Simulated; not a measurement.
# Co2Sb2Se2, PBEsol with spin-orbit coupling: a self-consistent calculation at fixed positions

Program: an electronic-structure code (development build), plane waves with its own PAW datasets. The cell is a known structure type with other elements put in, then strained and with its atoms displaced. It was generated, and needn't be a real material.

## Input

Lengths are in Å, energies in eV and positions fractional. Keys for the starting density, mixing and convergence are left out.

```yaml
crystal:
  lattice:
    - [5.106768, 0.049789, 0.028155]
    - [0.059791, 6.097405, 0.027161]
    - [0.020846, 0.016746, 3.664722]
  atoms:
    - { symbol: Co, position: [0.280344, 0.995712, 0.003122] }
    - { symbol: Co, position: [0.725595, 0.496812, 0.514471] }
    - { symbol: Sb, position: [0.037466, 0.374136, 0.01014] }
    - { symbol: Sb, position: [0.95973, 0.878931, 0.50574] }
    - { symbol: Se, position: [0.459766, 0.629989, 0.992652] }
    - { symbol: Se, position: [0.547564, 0.134869, 0.496584] }
kpoints:
  mp_grid: { grid: [4, 3, 5], shift: [0.0, 0.0, 0.5] }
magnetization:
  noncollinear: true
  spin_orbit: true
scf:
  occupations: { method: fermi_dirac }
hamiltonian:
  pseudopotentials: { kind: paw_fr }
  xc: pbesol
basis:
  ecutwfc: 420
```

## Result

- Free energy: -33858.1051 eV per cell, -5643.0175 eV per atom (its zero depends on the PAW datasets)
- Energy extrapolated to zero smearing: -33858.0671 eV per cell
- Valence electrons: 96
- k-points at the start of the run: 31
- Spin: spinor wavefunctions, with every site's spin moment under 0.01 μB

Electrons near each atom are the smooth valence density's integral over a sphere (radii in Å: Co 1.39, Sb 1.40, Se 1.40). The spheres may overlap, only waves up to 11 Å⁻¹ are summed, and the values aren't ionic charges.

| Atom | Electrons |
|---|---|
| Co 1 | 16.91 |
| Co 2 | 16.96 |
| Sb 3 | 13.17 |
| Sb 4 | 13.16 |
| Se 5 | 15.12 |
| Se 6 | 15.12 |

Long-wave Fourier components of the smooth valence density, as its integral over the cell times exp(-iG·r), in electrons:

| h k l | d, Å | Re | Im |
|---|---|---|---|
| 0 1 0 | 6.096 | -0.06 | -0.46 |
| 1 0 0 | 5.106 | -8.10 | 0.91 |
| 1 1 0 | 3.952 | 2.13 | -19.8 |
| 1 -1 0 | 3.877 | -2.03 | -19.4 |
| 0 0 1 | 3.664 | 0.03 | 1.00 |
| 0 1 1 | 3.153 | -3.49 | 2.94 |
| 0 1 -1 | 3.128 | -1.12 | 5.52 |
| 0 2 0 | 3.048 | 23.8 | -2.70 |
| 1 0 1 | 2.993 | -1.98 | -35.6 |
| 1 0 -1 | 2.962 | 0.82 | -34.1 |
| 1 1 1 | 2.707 | -1.58 | -24.4 |
| 1 1 -1 | 2.668 | -3.07 | -26.7 |
| 1 -1 1 | 2.667 | -0.89 | 25.8 |
| 1 -1 -1 | 2.660 | -2.69 | 23.6 |

This state isn't known to be the ground state.
